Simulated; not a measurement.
# Ge2BaAl2, PBE: a self-consistent calculation at fixed positions

Program: an electronic-structure code (development build), plane waves with its own PAW datasets. The cell is strained, with displaced atoms. It was generated, and needn't be a real material.

## Input

Lengths are in Å, energies in eV and positions fractional. Keys for the starting density, mixing and convergence are left out.

```yaml
crystal:
  lattice:
    - [0.029025, 4.297054, -0.008555]
    - [4.101041, 0.029025, 0.029059]
    - [2.018327, 2.17679, -6.831167]
  atoms:
    - { symbol: Ge, position: [0.379074, 0.360166, 0.28103] }
    - { symbol: Ge, position: [0.624434, 0.607574, 0.757195] }
    - { symbol: Ba, position: [0.03395, 0.08071, 0.007871] }
    - { symbol: Al, position: [0.738761, 0.269503, 0.494022] }
    - { symbol: Al, position: [0.249201, 0.754573, 0.521543] }
kpoints:
  mp_grid: { grid: [5, 5, 3], shift: [0.0, 0.0, 0.5] }
magnetization:
  spin_polarized: false
scf:
  occupations: { method: fermi_dirac }
  lower_state_search: "off"
hamiltonian:
  pseudopotentials: { kind: paw }
  xc: pbe
basis:
  ecutwfc: 420
```

## Result

- Free energy: -15616.2418 eV per cell, -3123.2484 eV per atom (its zero depends on the PAW datasets)
- Energy extrapolated to zero smearing: -15616.2231 eV per cell
- Valence electrons: 44
- k-points at the start of the run: 38
- Spin: not polarised

Electrons near each atom are the smooth valence density's integral over a sphere (radii in Å: Ge 1.40, Ba 1.40, Al 1.40). The spheres may overlap, only waves up to 11 Å⁻¹ are summed, and the values aren't ionic charges.

| Atom | Electrons |
|---|---|
| Ge 1 | 13.06 |
| Ge 2 | 12.98 |
| Ba 3 | 7.40 |
| Al 4 | 2.06 |
| Al 5 | 2.05 |

Long-wave Fourier components of the smooth valence density, as its integral over the cell times exp(-iG·r), in electrons:

| h k l | d, Å | Re | Im |
|---|---|---|---|
| 0 0 1 | 6.841 | 1.51 | 0.07 |
| 1 0 1 | 4.104 | -8.97 | 0.51 |
| 1 0 0 | 4.095 | -11.2 | -0.97 |
| 0 1 0 | 3.943 | -11.5 | -4.13 |
| 0 1 1 | 3.913 | -10.2 | -2.43 |
| 0 0 2 | 3.420 | -14.3 | 4.35 |
| 1 0 2 | 3.134 | 18.9 | -5.15 |
| 1 0 -1 | 3.121 | 18.3 | 1.00 |
| 0 1 -1 | 3.071 | 17.8 | 1.68 |
| 0 1 2 | 3.028 | 18.6 | -4.18 |
| 1 1 1 | 2.987 | 20.8 | -2.83 |
| 1 -1 0 | 2.946 | 21.4 | -1.32 |
| 1 1 0 | 2.745 | 3.19 | -1.82 |
| 1 1 2 | 2.730 | -0.62 | -1.66 |

This state isn't known to be the ground state.
